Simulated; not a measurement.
# Si4Ir4, a composed functional: a self-consistent calculation at fixed positions

Program: an electronic-structure code (development build), plane waves with its own PAW datasets. The cell is a known structure type with other elements put in, then strained and with its atoms displaced. It was generated, and needn't be a real material.

## Input

Lengths are in Å, energies in eV and positions fractional. Keys for the starting density, mixing and convergence are left out.

```yaml
crystal:
  lattice:
    - [4.832512, -0.008139, -0.027818]
    - [-0.008139, 4.895964, 0.024781]
    - [-0.027818, 0.024781, 4.902998]
  atoms:
    - { symbol: Si, position: [0.864251, 0.868186, 0.84093] }
    - { symbol: Si, position: [0.673674, 0.154448, 0.337973] }
    - { symbol: Si, position: [0.323188, 0.68857, 0.14567] }
    - { symbol: Si, position: [0.162759, 0.329074, 0.668918] }
    - { symbol: Ir, position: [0.139419, 0.137442, 0.164971] }
    - { symbol: Ir, position: [0.349948, 0.866773, 0.62805] }
    - { symbol: Ir, position: [0.635238, 0.362702, 0.870442] }
    - { symbol: Ir, position: [0.869598, 0.639247, 0.376204] }
kpoints:
  mp_grid: { grid: [4, 4, 4], shift: [0.5, 0.0, 0.0] }
magnetization:
  spin_polarized: false
scf:
  occupations: { method: methfessel_paxton, width: 0.1998 }
  lower_state_search: "off"
hamiltonian:
  pseudopotentials: { kind: paw }
  xc: { exchange: r2scan, correlation: pbe }
basis:
  ecutwfc: 500
```

## Result

- Free energy: -50345.7934 eV per cell, -6293.2242 eV per atom (its zero depends on the PAW datasets)
- Energy extrapolated to zero smearing: -50345.7950 eV per cell
- Valence electrons: 84
- k-points at the start of the run: 32
- Spin: not polarised

Electrons near each atom are the smooth valence density's integral over a sphere (radii in Å: Si 1.40, Ir 1.40). The spheres may overlap, only waves up to 11 Å⁻¹ are summed, and the values aren't ionic charges.

| Atom | Electrons |
|---|---|
| Si 1 | 3.57 |
| Si 2 | 3.67 |
| Si 3 | 3.67 |
| Si 4 | 3.67 |
| Ir 5 | 16.30 |
| Ir 6 | 16.20 |
| Ir 7 | 16.08 |
| Ir 8 | 16.14 |

Long-wave Fourier components of the smooth valence density, as the integral over the cell of the density times exp(-iG·r), in electrons:

| h k l | d, Å | Re | Im |
|---|---|---|---|
| 0 0 1 | 4.903 | -2.58 | -1.43 |
| 0 1 0 | 4.896 | 1.33 | -0.24 |
| 1 0 0 | 4.832 | 1.70 | -1.59 |
| 0 1 1 | 3.482 | -2.12 | -20.9 |
| 1 0 -1 | 3.461 | -1.22 | 21.0 |
| 0 1 -1 | 3.447 | -0.42 | -18.5 |
| 1 -1 0 | 3.445 | -0.38 | -21.2 |
| 1 1 0 | 3.434 | 1.03 | -18.8 |
| 1 0 1 | 3.422 | -3.24 | -17.7 |
| 1 -1 -1 | 2.839 | 9.13 | 15.2 |
| 1 1 -1 | 2.814 | 12.8 | -12.8 |
| 1 1 1 | 2.811 | 10.4 | 15.6 |
| 1 -1 1 | 2.799 | 10.6 | -13.4 |
| 0 0 2 | 2.451 | -5.20 | 0.92 |

This state isn't known to be the ground state.
